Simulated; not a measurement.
# DyB2Ru3, r2SCAN: a self-consistent calculation at fixed positions

Program: an electronic-structure code (development build), plane waves with its own PAW datasets. The cell is a known structure type with other elements put in, then strained and with its atoms displaced. It was generated, and needn't be a real material.

## Input

Lengths are in Å, energies in eV and positions fractional. Keys for the starting density, mixing and convergence are left out.

```yaml
crystal:
  lattice:
    - [2.778459, 4.854108, -0.005809]
    - [-2.812357, 4.873679, -0.004205]
    - [-0.000885, -0.003191, 3.081529]
  atoms:
    - { symbol: Dy, position: [0.034801, 0.009216, 0.025543] }
    - { symbol: B, position: [0.325661, 0.349298, 0.022394] }
    - { symbol: B, position: [0.679973, 0.687265, 0.997719] }
    - { symbol: Ru, position: [0.490021, 0.508781, 0.431877] }
    - { symbol: Ru, position: [0.508766, 0.996546, 0.464792] }
    - { symbol: Ru, position: [0.987025, 0.524526, 0.487572] }
kpoints:
  mp_grid: { grid: [4, 4, 6], shift: [0.5, 0.0, 0.5] }
magnetization:
  spin_polarized: false
scf:
  occupations: { method: fermi_dirac }
  lower_state_search: standard
hamiltonian:
  pseudopotentials: { kind: paw }
  xc: r2scan
basis:
  ecutwfc: 500
```

## Result

- Free energy: -28600.8484 eV per cell, -4766.8081 eV per atom (its zero depends on the PAW datasets)
- Energy extrapolated to zero smearing: -28600.6774 eV per cell
- Valence electrons: 74
- k-points at the start of the run: 48
- Spin: not polarised

Electrons near each atom are the smooth valence density's integral over a sphere (radii in Å: Dy 1.40, B 1.15, Ru 1.40). The spheres may overlap, only waves up to 11 Å⁻¹ are summed, and the values aren't ionic charges.

| Atom | Electrons |
|---|---|
| Dy 1 | 17.87 |
| B 2 | 3.05 |
| B 3 | 3.14 |
| Ru 4 | 15.37 |
| Ru 5 | 15.44 |
| Ru 6 | 15.47 |

Long-wave Fourier components of the smooth valence density, as the integral over the cell of the density times exp(-iG·r), in electrons:

| h k l | d, Å | Re | Im |
|---|---|---|---|
| 1 1 0 | 4.864 | 0.13 | -2.65 |
| 0 1 0 | 4.862 | 1.20 | 2.33 |
| 1 0 0 | 4.833 | 0.86 | -2.55 |
| 0 0 1 | 3.082 | -13.0 | -9.39 |
| 1 2 0 | 2.813 | 4.21 | -6.09 |
| 2 1 0 | 2.796 | 3.66 | -7.62 |
| 1 -1 0 | 2.795 | 5.20 | -2.06 |
| 1 1 -1 | 2.606 | 18.6 | -1.17 |
| 0 1 -1 | 2.603 | 17.6 | -2.97 |
| 0 1 1 | 2.602 | 17.8 | -1.81 |
| 1 1 1 | 2.601 | 18.1 | -6.47 |
| 1 0 -1 | 2.600 | 17.9 | -6.01 |
| 1 0 1 | 2.596 | 16.7 | -0.04 |
| 2 2 0 | 2.432 | 31.3 | -6.80 |

This state isn't known to be the ground state. Spin polarisation was switched off, and a magnetic state may lie much lower.
